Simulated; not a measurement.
# N4Pt4Ca2, LDA: a self-consistent calculation at fixed positions

Program: an electronic-structure code (development build), plane waves with its own PAW datasets. The cell is a known structure type with other elements put in, at an estimated volume. It was generated, and needn't be a real material.

## Input

Lengths are in Å, energies in eV and positions fractional. Keys for the starting density, mixing and convergence are left out.

```yaml
crystal:
  lattice:
    - [-3.024777, 3.024777, 3.741717]
    - [3.024777, -3.024777, 3.741717]
    - [3.024777, 3.024777, -3.741717]
  atoms:
    - { symbol: "N", position: [0.3312, 0.8312, 0.1624] }
    - { symbol: "N", position: [0.8312, 0.6688, 0.5] }
    - { symbol: "N", position: [0.6688, 0.1688, 0.8376] }
    - { symbol: "N", position: [0.1688, 0.3312, 0.5] }
    - { symbol: Pt, position: [0.8794, 0.3794, 0.2588] }
    - { symbol: Pt, position: [0.3794, 0.1206, 0.5] }
    - { symbol: Pt, position: [0.1206, 0.6206, 0.7412] }
    - { symbol: Pt, position: [0.6206, 0.8794, 0.5] }
    - { symbol: Ca, position: [0.25, 0.25, 0.0] }
    - { symbol: Ca, position: [0.75, 0.75, 0.0] }
kpoints:
  mp_grid: { grid: [4, 4, 4], shift: [0.5, 0.5, 0.5] }
magnetization:
  spin_polarized: false
scf:
  occupations: { method: fermi_dirac }
  lower_state_search: "off"
hamiltonian:
  pseudopotentials: { kind: paw }
  xc: lda
basis:
  ecutwfc: 420
```

## Result

- Free energy: -54006.3189 eV per cell, -5400.6319 eV per atom (its zero depends on the PAW datasets)
- Energy extrapolated to zero smearing: -54006.2197 eV per cell
- Valence electrons: 112
- k-points at the start of the run: 11
- Spin: not polarised

Electrons near each atom are the smooth valence density's integral over a sphere (radii in Å: N 1.02, Pt 1.40, Ca 1.40). The spheres may overlap, only waves up to 11 Å⁻¹ are summed, and the values aren't ionic charges.

| Atom | Electrons |
|---|---|
| N 1 | 5.65 |
| N 2 | 5.65 |
| N 3 | 5.65 |
| N 4 | 5.65 |
| Pt 5 | 19.12 |
| Pt 6 | 19.12 |
| Pt 7 | 19.12 |
| Pt 8 | 19.12 |
| Ca 9 | 8.59 |
| Ca 10 | 8.59 |

Long-wave Fourier components of the smooth valence density, as its integral over the cell times exp(-iG·r), in electrons:

| h k l | d, Å | Re | Im |
|---|---|---|---|
| 1 -1 0 | 4.278 | -18.8 | 0.00 |
| 0 0 1 | 4.278 | -18.8 | 0.00 |
| 1 1 -1 | 3.742 | 53.0 | 0.00 |
| 1 -1 1 | 3.025 | 6.49 | 0.00 |
| 1 -1 -1 | 3.025 | 6.49 | 0.00 |
| 0 2 -1 | 2.816 | -35.0 | 0.00 |
| 1 1 0 | 2.816 | -35.0 | 0.00 |
| 1 1 -2 | 2.816 | -35.0 | 0.00 |
| 2 0 -1 | 2.816 | -35.0 | 0.00 |
| 1 -2 0 | 2.544 | 16.4 | 0.00 |
| 0 1 1 | 2.544 | -16.4 | 0.00 |
| 0 1 -2 | 2.544 | 16.4 | 0.00 |
| 1 0 1 | 2.544 | 16.4 | 0.00 |
| 1 0 -2 | 2.544 | -16.4 | 0.00 |

This state isn't known to be the ground state.
